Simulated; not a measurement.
# Sb6Se9, a composed functional: a self-consistent calculation at fixed positions

Program: an electronic-structure code (development build), plane waves with its own PAW datasets. The cell is a slab in vacuum. It was generated, and needn't be a real material.

## Input

Lengths are in Å, energies in eV and positions fractional. Keys for the starting density, mixing and convergence are left out.

```yaml
crystal:
  lattice:
    - [3.95021, 0.0, 0.0]
    - [-1.695092, -9.881502, 0.0]
    - [0.0, 0.0, 26.44292061]
  atoms:
    - { symbol: Sb, position: [0.822138, 0.14934, 0.43105844] }
    - { symbol: Sb, position: [0.328315, 0.08186, 0.57480444] }
    - { symbol: Sb, position: [0.345653, 0.210569, 0.3214471] }
    - { symbol: Sb, position: [0.67944, 0.822202, 0.33374483] }
    - { symbol: Sb, position: [0.121749, 0.743176, 0.47286727] }
    - { symbol: Sb, position: [0.517945, 0.707847, 0.5962033] }
    - { symbol: Se, position: [0.978725, 0.361078, 0.35303883] }
    - { symbol: Se, position: [0.469624, 0.335391, 0.49764433] }
    - { symbol: Se, position: [0.781295, 0.270724, 0.61429279] }
    - { symbol: Se, position: [0.521604, 0.60251, 0.42448738] }
    - { symbol: Se, position: [0.937396, 0.523876, 0.54406993] }
    - { symbol: Se, position: [0.37372, 0.509057, 0.67855291] }
    - { symbol: Se, position: [0.298183, 0.003333, 0.38523585] }
    - { symbol: Se, position: [0.623664, 0.910606, 0.51923915] }
    - { symbol: Se, position: [0.207917, 0.85318, 0.63416786] }
kpoints:
  mp_grid: { grid: [5, 2, 1], shift: [0.0, 0.0, 0.0] }
magnetization:
  spin_polarized: false
scf:
  occupations: { method: fermi_dirac }
  lower_state_search: "off"
hamiltonian:
  pseudopotentials: { kind: paw }
  xc: { exchange: pbe, correlation: lyp }
efield:
  axis: 3
  dipole_correction: true
basis:
  ecutwfc: 420
```

## Result

- Free energy: -88100.0115 eV per cell, -5873.3341 eV per atom (its zero depends on the PAW datasets)
- Energy extrapolated to zero smearing: -88099.8461 eV per cell
- Valence electrons: 234
- k-points at the start of the run: 6
- Spin: not polarised

Electrons near each atom are the smooth valence density's integral over a sphere (radii in Å: Sb 1.40, Se 1.40). The spheres may overlap, only waves up to 11 Å⁻¹ are summed, and the values aren't ionic charges.

| Atom | Electrons |
|---|---|
| Sb 1 | 12.96 |
| Sb 2 | 12.98 |
| Sb 3 | 13.11 |
| Sb 4 | 12.87 |
| Sb 5 | 13.02 |
| Sb 6 | 13.12 |
| Se 7 | 15.00 |
| Se 8 | 14.73 |
| Se 9 | 14.77 |
| Se 10 | 14.87 |
| Se 11 | 14.81 |
| Se 12 | 14.58 |
| Se 13 | 15.05 |
| Se 14 | 15.09 |
| Se 15 | 15.16 |

Long-wave Fourier components of the smooth valence density, as its integral over the cell times exp(-iG·r), in electrons:

| h k l | d, Å | Re | Im |
|---|---|---|---|
| 0 0 1 | 26.443 | -180 | -7.52 |
| 0 0 2 | 13.222 | 61.8 | 3.04 |
| 0 1 0 | 9.882 | 0.92 | 0.71 |
| 0 1 1 | 9.256 | -17.6 | -19.6 |
| 0 1 -1 | 9.256 | 12.8 | 11.6 |
| 0 0 3 | 8.814 | 29.0 | 10.7 |
| 0 1 2 | 7.915 | 18.5 | 22.2 |
| 0 1 -2 | 7.915 | -12.6 | -2.81 |
| 0 0 4 | 6.611 | -43.9 | -19.3 |
| 0 1 3 | 6.578 | 1.60 | -5.66 |
| 0 1 -3 | 6.578 | 5.00 | -15.8 |
| 0 1 4 | 5.495 | -26.7 | -10.3 |
| 0 1 -4 | 5.495 | -1.85 | 21.7 |
| 0 0 5 | 5.289 | 8.01 | 13.1 |

This state isn't known to be the ground state.
